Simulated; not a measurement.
# GeF4, a composed functional: a self-consistent calculation at fixed positions

Program: an electronic-structure code (development build), plane waves with its own PAW datasets. The cell is a known structure type with other elements put in, then strained and with its atoms displaced. It was generated, and needn't be a real material.

## Input

Lengths are in Å, energies in eV and positions fractional. Keys for the starting density, mixing and convergence are left out.

```yaml
crystal:
  lattice:
    - [-0.014198, 3.912929, 0.045651]
    - [4.006235, -0.014198, -0.201951]
    - [2.193731, 1.904672, -3.823658]
  atoms:
    - { symbol: Ge, position: [0.00337, 0.992329, 0.00525] }
    - { symbol: F, position: [0.219827, 0.230287, 0.540924] }
    - { symbol: F, position: [0.753095, 0.75568, 0.485437] }
    - { symbol: F, position: [0.498275, 0.006835, 0.002907] }
    - { symbol: F, position: [0.991585, 0.494965, 0.019449] }
kpoints:
  mp_grid: { grid: [3, 3, 3], shift: [0, 0, 0] }
magnetization:
  spin_polarized: false
scf:
  occupations: { method: fermi_dirac }
hamiltonian:
  pseudopotentials: { kind: paw }
  xc:
    exchange: pbe
    correlation: pbe
    exx: { coeff: 0.323, omega: 0.338 }
basis:
  ecutwfc: 420
```

## Result

The hybrid ran on the mesh above. Its free energy and density were then corrected to a 5×5×5 mesh, by adding the change that a PBE run showed between the two meshes.

- Free energy: -7528.0624 eV per cell, -1505.6125 eV per atom (its zero depends on the PAW datasets)
- Valence electrons: 42
- k-points at the start of the run: 14
- Spin: not polarised

Electrons near each atom are the smooth valence density's integral over a sphere (radii in Å: Ge 1.40, F 0.96). The spheres may overlap, only waves up to 11 Å⁻¹ are summed, and the values aren't ionic charges.

| Atom | Electrons |
|---|---|
| Ge 1 | 13.90 |
| F 2 | 6.76 |
| F 3 | 6.72 |
| F 4 | 6.77 |
| F 5 | 6.76 |

Long-wave Fourier components of the smooth valence density, as its integral over the cell times exp(-iG·r), in electrons:

| h k l | d, Å | Re | Im |
|---|---|---|---|
| 0 0 1 | 3.730 | 10.3 | -0.20 |
| 0 1 1 | 3.679 | 11.3 | 0.29 |
| 1 0 0 | 3.498 | 11.2 | 0.14 |
| 1 0 1 | 3.432 | 10.7 | -0.90 |
| 0 1 0 | 3.377 | 10.8 | 0.10 |
| 1 -1 0 | 2.801 | 8.96 | -0.61 |
| 1 1 1 | 2.786 | 8.96 | 0.90 |
| 1 -1 -1 | 2.342 | -10.1 | -2.44 |
| 1 1 2 | 2.294 | -10.0 | 1.07 |
| 0 1 2 | 2.215 | 5.43 | 0.76 |
| 1 1 0 | 2.175 | -9.34 | -1.11 |
| 1 -1 1 | 2.150 | -9.35 | -0.17 |
| 1 0 -1 | 2.121 | 5.12 | 0.28 |
| 1 0 2 | 2.077 | 5.28 | -1.18 |

This state isn't known to be the ground state.
